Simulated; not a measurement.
# ScSnAg2S4, r2SCAN: a self-consistent calculation at fixed positions

Program: an electronic-structure code (development build), plane waves with its own PAW datasets. The cell is a known structure type with other elements put in, then strained and with its atoms displaced. It was generated, and needn't be a real material.

## Input

Lengths are in Å, energies in eV and positions fractional. Keys for the starting density, mixing and convergence are left out.

```yaml
crystal:
  lattice:
    - [-3.477978, 3.742447, 4.060287]
    - [3.362505, -3.687184, 3.912031]
    - [3.44393, 3.654879, -4.010579]
  atoms:
    - { symbol: Sc, position: [0.943299, 0.943148, 0.974421] }
    - { symbol: Sn, position: [0.528619, 0.51224, 0.002829] }
    - { symbol: Ag, position: [0.613722, 0.128699, 0.478633] }
    - { symbol: Ag, position: [0.278883, 0.807082, 0.458468] }
    - { symbol: S, position: [0.581017, 0.563968, 0.444385] }
    - { symbol: S, position: [0.078612, 0.122405, 0.589154] }
    - { symbol: S, position: [0.430403, 0.808038, 0.951608] }
    - { symbol: S, position: [0.850321, 0.412591, 0.898118] }
kpoints:
  mp_grid: { grid: [4, 4, 4], shift: [0.5, 0.5, 0.5] }
magnetization:
  spin_polarized: false
scf:
  occupations: { method: fermi_dirac, width: 0.026 }
  lower_state_search: "off"
hamiltonian:
  pseudopotentials: { kind: paw }
  xc: r2scan
total_charge: -1
basis:
  ecutwfc: 500
```

## Result

- Free energy: -27003.7480 eV per cell, -3375.4685 eV per atom (its zero depends on the PAW datasets)
- Energy extrapolated to zero smearing: -27003.7449 eV per cell
- Valence electrons: 88
- k-points at the start of the run: 32
- Spin: not polarised

Electrons near each atom are the smooth valence density's integral over a sphere (radii in Å: Sc 1.40, Sn 1.40, Ag 1.40, S 1.32). The spheres may overlap, only waves up to 11 Å⁻¹ are summed, and the values aren't ionic charges.

| Atom | Electrons |
|---|---|
| Sc 1 | 9.19 |
| Sn 2 | 12.41 |
| Ag 3 | 18.35 |
| Ag 4 | 18.01 |
| S 5 | 5.28 |
| S 6 | 5.23 |
| S 7 | 5.45 |
| S 8 | 5.55 |

Long-wave Fourier components of the smooth valence density, as its integral over the cell times exp(-iG·r), in electrons:

| h k l | d, Å | Re | Im |
|---|---|---|---|
| 1 0 0 | 5.458 | -20.1 | 1.59 |
| 0 1 -1 | 5.385 | -25.1 | 4.17 |
| 1 0 -1 | 5.250 | 13.4 | 2.95 |
| 0 1 0 | 5.102 | 10.6 | 7.88 |
| 1 -1 0 | 5.030 | -11.1 | -3.41 |
| 0 0 1 | 4.985 | -12.5 | -0.19 |
| 1 1 -1 | 3.985 | -3.09 | -2.76 |
| 1 -1 1 | 3.698 | 31.5 | 8.11 |
| 1 -1 -1 | 3.402 | 33.4 | -0.97 |
| 2 0 -1 | 3.171 | 24.2 | 14.4 |
| 1 1 -2 | 3.131 | 21.7 | -4.36 |
| 1 1 0 | 3.094 | 25.7 | -1.99 |
| 0 2 -1 | 3.078 | 21.4 | 12.7 |
| 2 -1 0 | 3.046 | 10.9 | 7.32 |

This state isn't known to be the ground state.
